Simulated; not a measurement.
# Eu3InO, BLYP +U: a self-consistent calculation at fixed positions

Program: an electronic-structure code (development build), plane waves with its own PAW datasets. The cell is a known structure type with other elements put in, at an estimated volume. It was generated, and needn't be a real material.

## Input

Lengths are in Å, energies in eV and positions fractional. Keys for the starting density, mixing and convergence are left out.

```yaml
crystal:
  lattice:
    - [5.028607, 0.0, 0.0]
    - [0.0, 5.028607, 0.0]
    - [0.0, 0.0, 5.028607]
  atoms:
    - { symbol: Eu, position: [0.0, 0.5, 0.5], spin: -7.0 }
    - { symbol: Eu, position: [0.5, 0.0, 0.5], spin: 7.0 }
    - { symbol: Eu, position: [0.5, 0.5, 0.0], spin: -7.0 }
    - { symbol: In, position: [0.0, 0.0, 0.0] }
    - { symbol: O, position: [0.5, 0.5, 0.5] }
kpoints:
  mp_grid: { grid: [4, 4, 4], shift: [0.0, 0.0, 0.0] }
magnetization:
  spin_polarized: true
scf:
  occupations: { method: tetrahedron }
hamiltonian:
  pseudopotentials: { kind: paw }
  xc: blyp
  hubbard:
    projectors: atomic
    sites:
      - { species: Eu, l: f, u_eff: 7.05 }
      - { species: O, l: p, u_eff: 1.77 }
    double_counting: amf
basis:
  ecutwfc: 420
```

## Result

- Free energy: -32571.3013 eV per cell, -6514.2603 eV per atom (its zero depends on the PAW datasets)
- Valence electrons: 70
- k-points at the start of the run: 36 (the crystal's symmetry wasn't imposed)
- Spin: collinear
- Total spin moment of the cell: about -1.5 μB

Electrons near each atom are the smooth valence density's integral over a sphere (radii in Å: Eu 1.40, In 1.40, O 0.95). The spheres may overlap, only waves up to 11 Å⁻¹ are summed, and the values aren't ionic charges. The spin moments are the program's own, from other spheres that don't overlap.

| Atom | Electrons | Spin moment, μB |
|---|---|---|
| Eu 1 | 14.93 | -0.98 |
| Eu 2 | 14.92 | 0.92 |
| Eu 3 | 14.93 | -0.98 |
| In 4 | 11.55 | -0.15 |
| O 5 | 5.68 | 0.01 |

Long-wave Fourier components of the smooth valence density, as its integral over the cell times exp(-iG·r), in electrons:

| h k l | d, Å | Re | Im |
|---|---|---|---|
| 0 0 1 | 5.029 | -8.34 | 0.00 |
| 0 1 0 | 5.029 | -8.34 | 0.00 |
| 1 0 0 | 5.029 | -8.34 | 0.00 |
| 0 1 1 | 3.556 | 2.54 | 0.00 |
| 0 1 -1 | 3.556 | 2.54 | 0.00 |
| 1 0 1 | 3.556 | 2.53 | 0.00 |
| 1 0 -1 | 3.556 | 2.53 | 0.00 |
| 1 1 0 | 3.556 | 2.54 | 0.00 |
| 1 -1 0 | 3.556 | 2.54 | 0.00 |
| 1 1 1 | 2.903 | 31.3 | 0.00 |
| 1 1 -1 | 2.903 | 31.3 | 0.00 |
| 1 -1 1 | 2.903 | 31.3 | 0.00 |
| 1 -1 -1 | 2.903 | 31.3 | 0.00 |
| 0 0 2 | 2.514 | 35.1 | 0.00 |

A later search on this cell and these settings reached a state 3.2 meV per atom lower, so the state above isn't the ground state.
